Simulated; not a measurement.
# Ga4H4Sr2, PBE: a self-consistent calculation at fixed positions

Program: an electronic-structure code (development build), plane waves with its own PAW datasets. The cell is strained, with displaced atoms. It was generated, and needn't be a real material.

## Input

Lengths are in Å, energies in eV and positions fractional. Keys for the starting density, mixing and convergence are left out.

```yaml
crystal:
  lattice:
    - [6.549291, 3.887828, -0.138207]
    - [-2.109068, 3.759606, -0.177263]
    - [0.020888, -0.206874, 4.759854]
  atoms:
    - { symbol: Ga, position: [0.164466, 0.498739, 0.464588] }
    - { symbol: Ga, position: [0.671994, 0.993955, 0.460505] }
    - { symbol: Ga, position: [0.336222, 0.002509, 0.530648] }
    - { symbol: Ga, position: [0.831212, 0.506572, 0.532418] }
    - { symbol: H, position: [0.169341, 0.497076, 0.107326] }
    - { symbol: H, position: [0.665092, 0.003275, 0.106596] }
    - { symbol: H, position: [0.332825, 0.007592, 0.891209] }
    - { symbol: H, position: [0.83189, 0.502244, 0.892038] }
    - { symbol: Sr, position: [0.997028, 0.997683, 0.996571] }
    - { symbol: Sr, position: [0.504879, 0.504877, 0.005146] }
kpoints:
  mp_grid: { grid: [3, 4, 4], shift: [0.5, 0.0, 0.0] }
magnetization:
  spin_polarized: false
scf:
  occupations: { method: fermi_dirac }
  lower_state_search: "off"
hamiltonian:
  pseudopotentials: { kind: paw }
  xc: pbe
basis:
  ecutwfc: 420
```

## Result

- Free energy: -22287.8421 eV per cell, -2228.7842 eV per atom (its zero depends on the PAW datasets)
- Energy extrapolated to zero smearing: -22287.8303 eV per cell
- Valence electrons: 76
- k-points at the start of the run: 26
- Spin: not polarised

Electrons near each atom are the smooth valence density's integral over a sphere (radii in Å: Ga 1.40, H 0.66, Sr 1.40). The spheres may overlap, only waves up to 11 Å⁻¹ are summed, and the values aren't ionic charges.

| Atom | Electrons |
|---|---|
| Ga 1 | 12.25 |
| Ga 2 | 12.29 |
| Ga 3 | 12.23 |
| Ga 4 | 12.27 |
| H 5 | 0.67 |
| H 6 | 0.68 |
| H 7 | 0.67 |
| H 8 | 0.67 |
| Sr 9 | 8.03 |
| Sr 10 | 8.03 |

Long-wave Fourier components of the smooth valence density, as its integral over the cell times exp(-iG·r), in electrons:

| h k l | d, Å | Re | Im |
|---|---|---|---|
| 1 0 0 | 7.611 | 0.14 | 0.87 |
| 0 0 1 | 4.746 | -26.6 | -0.87 |
| 0 1 0 | 4.299 | 0.00 | 0.82 |
| 1 0 -1 | 4.091 | -0.33 | -0.40 |
| 1 0 1 | 3.966 | -0.03 | 0.34 |
| 2 0 0 | 3.805 | -10.6 | 0.12 |
| 1 1 0 | 3.780 | -11.2 | 0.05 |
| 1 -1 0 | 3.708 | -9.26 | 0.05 |
| 0 1 -1 | 3.321 | 0.01 | -0.27 |
| 1 1 -1 | 3.092 | 18.8 | -0.36 |
| 0 1 1 | 3.066 | 0.06 | -0.39 |
| 2 0 -1 | 3.020 | 34.5 | -0.84 |
| 1 -1 1 | 2.999 | 33.5 | 0.34 |
| 2 0 1 | 2.920 | 17.3 | -0.10 |

This state isn't known to be the ground state.
